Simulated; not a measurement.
# Pt3In3Tm3, PBE: a self-consistent calculation at fixed positions

Program: an electronic-structure code (development build), plane waves with its own PAW datasets. The cell is a known structure type with other elements put in, at an estimated volume. It was generated, and needn't be a real material.

## Input

Lengths are in Å, energies in eV and positions fractional. Keys for the starting density, mixing and convergence are left out.

```yaml
crystal:
  lattice:
    - [3.750685, 6.496376, 0.0]
    - [-3.750685, 6.496376, 0.0]
    - [0.0, 0.0, 3.819809]
  atoms:
    - { symbol: Pt, position: [0.0, 0.0, 0.5] }
    - { symbol: In, position: [0.74116, 0.25884, 0.0] }
    - { symbol: In, position: [0.25884, 0.0, 0.0] }
    - { symbol: In, position: [0.0, 0.74116, 0.0] }
    - { symbol: Tm, position: [0.40473, 0.59527, 0.5] }
    - { symbol: Tm, position: [0.59527, 0.0, 0.5] }
    - { symbol: Tm, position: [0.0, 0.40473, 0.5] }
    - { symbol: Pt, position: [0.3333, 0.3334, 0.0] }
    - { symbol: Pt, position: [0.6667, 0.6666, 0.0] }
kpoints:
  mp_grid: { grid: [3, 3, 5], shift: [0.0, 0.0, 0.0] }
magnetization:
  spin_polarized: false
scf:
  occupations: { method: gaussian, width: 0.0379 }
  lower_state_search: "off"
hamiltonian:
  pseudopotentials: { kind: paw }
  xc: pbe
basis:
  ecutwfc: 420
```

## Result

- Free energy: -93104.0096 eV per cell, -10344.8900 eV per atom (its zero depends on the PAW datasets)
- Energy extrapolated to zero smearing: -93103.9992 eV per cell
- Valence electrons: 162
- k-points at the start of the run: 12
- Spin: not polarised

Electrons near each atom are the smooth valence density's integral over a sphere (radii in Å: Pt 1.40, In 1.40, Tm 1.40). The spheres may overlap, only waves up to 11 Å⁻¹ are summed, and the values aren't ionic charges.

| Atom | Electrons |
|---|---|
| Pt 1 | 17.19 |
| In 2 | 11.67 |
| In 3 | 11.67 |
| In 4 | 11.67 |
| Tm 5 | 20.96 |
| Tm 6 | 20.96 |
| Tm 7 | 20.96 |
| Pt 8 | 17.04 |
| Pt 9 | 17.04 |

Long-wave Fourier components of the smooth valence density, as its integral over the cell times exp(-iG·r), in electrons:

| h k l | d, Å | Re | Im |
|---|---|---|---|
| 0 1 0 | 6.496 | -3.51 | 0.00 |
| 1 0 0 | 6.496 | -3.50 | 0.00 |
| 1 1 0 | 6.496 | -3.50 | 0.00 |
| 0 0 1 | 3.820 | -13.0 | 0.00 |
| 1 -1 0 | 3.751 | 6.22 | 17.5 |
| 1 2 0 | 3.751 | 6.22 | 17.5 |
| 2 1 0 | 3.751 | 6.22 | -17.5 |
| 0 1 1 | 3.293 | -5.60 | 0.00 |
| 0 1 -1 | 3.293 | -5.60 | 0.00 |
| 1 0 1 | 3.293 | -5.58 | 0.00 |
| 1 0 -1 | 3.293 | -5.58 | 0.00 |
| 1 1 1 | 3.293 | -5.58 | 0.00 |
| 1 1 -1 | 3.293 | -5.58 | 0.00 |
| 0 2 0 | 3.248 | 20.6 | 0.00 |

This state isn't known to be the ground state.
